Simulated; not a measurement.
# K3H3Li2Sn2In2, r2SCAN: a self-consistent calculation at fixed positions

Program: an electronic-structure code (development build), plane waves with its own PAW datasets. The cell is a stack of two films. It was generated, and needn't be a real material.

## Input

Lengths are in Å, energies in eV and positions fractional. Keys for the starting density, mixing and convergence are left out.

```yaml
crystal:
  lattice:
    - [4.42018, 0.024802, -0.029905]
    - [2.231569, 3.808773, -0.051585]
    - [-0.12207, -0.172666, 17.934197]
  atoms:
    - { symbol: K, position: [0.016741, 0.266081, 0.038706] }
    - { symbol: K, position: [0.346101, 0.620536, 0.198702] }
    - { symbol: K, position: [0.674468, 0.937523, 0.354985] }
    - { symbol: H, position: [0.679239, 0.952146, 0.113347] }
    - { symbol: H, position: [0.999352, 0.295599, 0.270878] }
    - { symbol: H, position: [0.325207, 0.605529, 0.42946] }
    - { symbol: Li, position: [0.385208, 0.448772, 0.524208] }
    - { symbol: Li, position: [0.724461, 0.781491, 0.777616] }
    - { symbol: Sn, position: [0.069195, 0.136795, 0.652446] }
    - { symbol: Sn, position: [0.411401, 0.429847, 0.903183] }
    - { symbol: In, position: [0.427037, 0.424299, 0.715487] }
    - { symbol: In, position: [0.764503, 0.79367, 0.966589] }
kpoints:
  mp_grid: { grid: [5, 5, 1], shift: [0.0, 0.5, 0.0] }
magnetization:
  spin_polarized: false
scf:
  occupations: { method: methfessel_paxton, width: 0.0498 }
  lower_state_search: "off"
hamiltonian:
  pseudopotentials: { kind: paw }
  xc: r2scan
basis:
  ecutwfc: 500
```

## Result

- Free energy: -28385.7833 eV per cell, -2365.4819 eV per atom (its zero depends on the PAW datasets)
- Energy extrapolated to zero smearing: -28385.7835 eV per cell
- Valence electrons: 90
- k-points at the start of the run: 13
- Spin: not polarised

Electrons near each atom are the smooth valence density's integral over a sphere (radii in Å: K 1.40, H 0.66, Li 1.40, Sn 1.40, In 1.40). The spheres may overlap, only waves up to 11 Å⁻¹ are summed, and the values aren't ionic charges.

| Atom | Electrons |
|---|---|
| K 1 | 8.07 |
| K 2 | 7.82 |
| K 3 | 7.81 |
| H 4 | 0.59 |
| H 5 | 0.60 |
| H 6 | 0.62 |
| Li 7 | 2.40 |
| Li 8 | 2.54 |
| Sn 9 | 12.31 |
| Sn 10 | 12.35 |
| In 11 | 11.60 |
| In 12 | 11.73 |

Long-wave Fourier components of the smooth valence density, as its integral over the cell times exp(-iG·r), in electrons:

| h k l | d, Å | Re | Im |
|---|---|---|---|
| 0 0 1 | 17.930 | 16.4 | 18.1 |
| 0 0 2 | 8.965 | -1.33 | -0.78 |
| 0 0 3 | 5.977 | 26.8 | 6.86 |
| 0 0 4 | 4.483 | -0.31 | 24.1 |
| 1 1 0 | 3.838 | 3.96 | 10.5 |
| 1 0 0 | 3.801 | -8.51 | -3.88 |
| 0 1 0 | 3.796 | -9.11 | -5.29 |
| 1 1 -1 | 3.769 | -3.21 | -0.89 |
| 1 1 1 | 3.737 | -8.19 | 10.0 |
| 0 1 -1 | 3.728 | -21.1 | 12.1 |
| 1 0 -1 | 3.720 | -7.61 | 7.68 |
| 1 0 1 | 3.717 | 4.51 | 3.11 |
| 0 1 1 | 3.699 | 3.73 | -2.03 |
| 0 0 5 | 3.586 | -5.29 | 5.37 |

This state isn't known to be the ground state.
